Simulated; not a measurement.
# Se8Ga2Lu3Rb, a composed functional: a self-consistent calculation at fixed positions

Program: an electronic-structure code (development build), plane waves with its own PAW datasets. The cell is a known structure type with other elements put in, at an estimated volume. It was generated, and needn't be a real material.

## Input

Lengths are in Å, energies in eV and positions fractional. Keys for the starting density, mixing and convergence are left out.

```yaml
crystal:
  lattice:
    - [8.197069, 0.0, 0.0]
    - [-4.098535, 7.098871, 0.0]
    - [0.0, 0.0, 6.606515]
  atoms:
    - { symbol: Se, position: [0.33333, 0.66667, 0.76685] }
    - { symbol: Se, position: [0.66667, 0.33333, 0.23315] }
    - { symbol: Se, position: [0.65026, 0.82513, 0.23565] }
    - { symbol: Se, position: [0.17487, 0.82513, 0.23565] }
    - { symbol: Se, position: [0.17487, 0.34974, 0.23565] }
    - { symbol: Se, position: [0.82513, 0.65026, 0.76435] }
    - { symbol: Se, position: [0.82513, 0.17487, 0.76435] }
    - { symbol: Se, position: [0.34974, 0.17487, 0.76435] }
    - { symbol: Ga, position: [0.33333, 0.66667, 0.39265] }
    - { symbol: Ga, position: [0.66667, 0.33333, 0.60735] }
    - { symbol: Lu, position: [0.5, 0.0, 0.0] }
    - { symbol: Lu, position: [0.0, 0.5, 0.0] }
    - { symbol: Lu, position: [0.5, 0.5, 0.0] }
    - { symbol: Rb, position: [0.0, 0.0, 0.5] }
kpoints:
  mp_grid: { grid: [3, 3, 3], shift: [0.0, 0.0, 0.0] }
magnetization:
  spin_polarized: false
scf:
  occupations: { method: cold, width: 0.0132 }
  lower_state_search: "off"
hamiltonian:
  pseudopotentials: { kind: paw }
  xc: { exchange: r2scan, correlation: pbe }
basis:
  ecutwfc: 500
```

## Result

- Free energy: -98924.7397 eV per cell, -7066.0528 eV per atom (its zero depends on the PAW datasets)
- Energy extrapolated to zero smearing: -98924.7397 eV per cell
- Valence electrons: 238
- k-points at the start of the run: 7
- Spin: not polarised

Electrons near each atom are the smooth valence density's integral over a sphere (radii in Å: Se 1.40, Ga 1.40, Lu 1.40, Rb 1.40). The spheres may overlap, only waves up to 11 Å⁻¹ are summed, and the values aren't ionic charges.

| Atom | Electrons |
|---|---|
| Se 1 | 15.21 |
| Se 2 | 15.21 |
| Se 3 | 15.18 |
| Se 4 | 15.18 |
| Se 5 | 15.18 |
| Se 6 | 15.18 |
| Se 7 | 15.18 |
| Se 8 | 15.18 |
| Ga 9 | 11.99 |
| Ga 10 | 11.99 |
| Lu 11 | 22.76 |
| Lu 12 | 22.76 |
| Lu 13 | 22.76 |
| Rb 14 | 7.59 |

Long-wave Fourier components of the smooth valence density, as its integral over the cell times exp(-iG·r), in electrons:

| h k l | d, Å | Re | Im |
|---|---|---|---|
| 0 1 0 | 7.099 | -32.4 | 0.00 |
| 1 0 0 | 7.099 | -32.4 | 0.00 |
| 1 -1 0 | 7.099 | -32.4 | 0.00 |
| 0 0 1 | 6.606 | 53.0 | 0.00 |
| 0 1 1 | 4.836 | -4.79 | 0.00 |
| 0 1 -1 | 4.836 | -34.3 | 0.00 |
| 1 0 1 | 4.836 | -34.3 | 0.00 |
| 1 0 -1 | 4.836 | -4.79 | 0.00 |
| 1 -1 1 | 4.836 | -4.79 | 0.00 |
| 1 -1 -1 | 4.836 | -34.3 | 0.00 |
| 1 1 0 | 4.098 | 6.99 | 0.00 |
| 1 -2 0 | 4.098 | 6.99 | 0.00 |
| 2 -1 0 | 4.098 | 6.99 | 0.00 |
| 0 2 0 | 3.549 | 3.33 | 0.00 |

This state isn't known to be the ground state.
